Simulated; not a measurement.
# Ta2Co2O4, PBE: a self-consistent calculation at fixed positions

Program: an electronic-structure code (development build), plane waves with its own PAW datasets. The cell is a known structure type with other elements put in, at an estimated volume. It was generated, and needn't be a real material.

## Input

Lengths are in Å, energies in eV and positions fractional. Keys for the starting density, mixing and convergence are left out.

```yaml
crystal:
  lattice:
    - [3.5996558, 0.0, 3.1033367]
    - [0.0, 3.5996558, 0.0]
    - [3.5996558, 0.0, -3.1033367]
  atoms:
    - { symbol: Ta, position: [0.0, 0.5, 0.5] }
    - { symbol: Ta, position: [0.5, 0.5, 0.0] }
    - { symbol: Co, position: [0.0, 0.0, 0.0], spin: 3, spin_axis: [0.75739, 0.0, -0.65296] }
    - { symbol: Co, position: [0.5, 0.0, 0.5], spin: 3, spin_axis: [0.75739, 0.0, -0.65296] }
    - { symbol: O, position: [0.25, 0.0, 0.25] }
    - { symbol: O, position: [0.75, 0.0, 0.75] }
    - { symbol: O, position: [0.0, 0.5, 0.0] }
    - { symbol: O, position: [0.5, 0.5, 0.5] }
kpoints:
  mp_grid: { grid: [4, 5, 4], shift: [0.0, 0.5, 0.0] }
magnetization:
  noncollinear: true
  spin_orbit: false
scf:
  occupations: { method: fermi_dirac }
hamiltonian:
  pseudopotentials: { kind: paw }
  xc: pbe
basis:
  ecutwfc: 420
```

## Result

- Free energy: -32381.7947 eV per cell, -4047.7243 eV per atom (its zero depends on the PAW datasets)
- Energy extrapolated to zero smearing: -32381.6978 eV per cell
- Valence electrons: 84
- k-points at the start of the run: 21
- Spin: spinor wavefunctions, with every site's spin moment under 0.01 μB

Electrons near each atom are the smooth valence density's integral over a sphere (radii in Å: Ta 1.40, Co 1.39, O 0.95). The spheres may overlap, only waves up to 11 Å⁻¹ are summed, and the values aren't ionic charges.

| Atom | Electrons |
|---|---|
| Ta 1 | 11.03 |
| Ta 2 | 11.03 |
| Co 3 | 18.57 |
| Co 4 | 18.57 |
| O 5 | 5.81 |
| O 6 | 5.81 |
| O 7 | 5.81 |
| O 8 | 5.81 |

Long-wave Fourier components of the smooth valence density, as its integral over the cell times exp(-iG·r), in electrons:

| h k l | d, Å | Re | Im |
|---|---|---|---|
| 0 1 0 | 3.600 | 11.8 | 0.00 |
| 1 0 1 | 3.600 | 11.8 | 0.00 |
| 1 0 -1 | 3.103 | 29.9 | 0.00 |
| 1 1 1 | 2.545 | 18.1 | 0.00 |
| 1 -1 1 | 2.545 | 18.1 | 0.00 |
| 0 0 2 | 2.350 | 30.9 | 0.00 |
| 1 1 -1 | 2.350 | 30.9 | 0.00 |
| 1 -1 -1 | 2.350 | 30.9 | 0.00 |
| 2 0 0 | 2.350 | 30.9 | 0.00 |
| 0 1 2 | 1.968 | 0.54 | 0.00 |
| 0 1 -2 | 1.968 | 0.54 | 0.00 |
| 2 1 0 | 1.968 | 0.54 | 0.00 |
| 2 -1 0 | 1.968 | 0.54 | 0.00 |
| 0 2 0 | 1.800 | 33.5 | 0.00 |

This state isn't known to be the ground state.
